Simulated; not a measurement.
# GdAs, PBE: a self-consistent calculation at fixed positions

Program: an electronic-structure code (development build), plane waves with its own PAW datasets. The cell is a known structure type with other elements put in, then strained and with its atoms displaced. It was generated, and needn't be a real material.

## Input

Lengths are in Å, energies in eV and positions fractional. Keys for the starting density, mixing and convergence are left out.

```yaml
crystal:
  lattice:
    - [-0.090392, 3.066834, 2.887741]
    - [2.816141, 0.035602, 2.761746]
    - [2.934316, 3.059015, -0.082573]
  atoms:
    - { symbol: Gd, position: [0.468418, 0.502311, 0.543982] }
    - { symbol: As, position: [0.051797, 0.971488, 0.010666] }
kpoints:
  mp_grid: { grid: [5, 6, 5], shift: [0.0, 0.0, 0.5] }
magnetization:
  spin_polarized: false
scf:
  occupations: { method: fermi_dirac }
  lower_state_search: "off"
hamiltonian:
  pseudopotentials: { kind: paw }
  xc: pbe
basis:
  ecutwfc: 420
```

## Result

- Free energy: -14183.8768 eV per cell, -7091.9384 eV per atom (its zero depends on the PAW datasets)
- Energy extrapolated to zero smearing: -14183.4581 eV per cell
- Valence electrons: 33
- k-points at the start of the run: 76
- Spin: not polarised

Electrons near each atom are the smooth valence density's integral over a sphere (radii in Å: Gd 1.40, As 1.40). The spheres may overlap, only waves up to 11 Å⁻¹ are summed, and the values aren't ionic charges.

| Atom | Electrons |
|---|---|
| Gd 1 | 15.87 |
| As 2 | 14.21 |

Long-wave Fourier components of the smooth valence density, as the integral over the cell of the density times exp(-iG·r), in electrons:

| h k l | d, Å | Re | Im |
|---|---|---|---|
| 1 0 0 | 3.485 | -1.04 | -5.91 |
| 0 0 1 | 3.472 | -0.26 | 2.49 |
| 1 1 1 | 3.336 | -0.81 | -1.24 |
| 0 1 0 | 3.284 | -0.76 | 2.08 |
| 1 0 1 | 3.045 | 20.1 | -4.75 |
| 0 1 1 | 2.915 | 19.6 | -1.80 |
| 1 1 0 | 2.860 | 19.5 | 0.39 |
| 1 0 -1 | 2.119 | 13.6 | 1.36 |
| 1 1 2 | 2.116 | 13.9 | -4.66 |
| 2 1 1 | 2.101 | 13.5 | -3.08 |
| 1 -1 0 | 2.095 | 13.5 | -2.11 |
| 0 1 -1 | 2.069 | 13.9 | 3.58 |
| 1 2 1 | 1.972 | 13.4 | -0.93 |
| 2 0 1 | 1.833 | -0.84 | -4.98 |

This state isn't known to be the ground state. Spin polarisation was switched off, and a magnetic state may lie much lower.
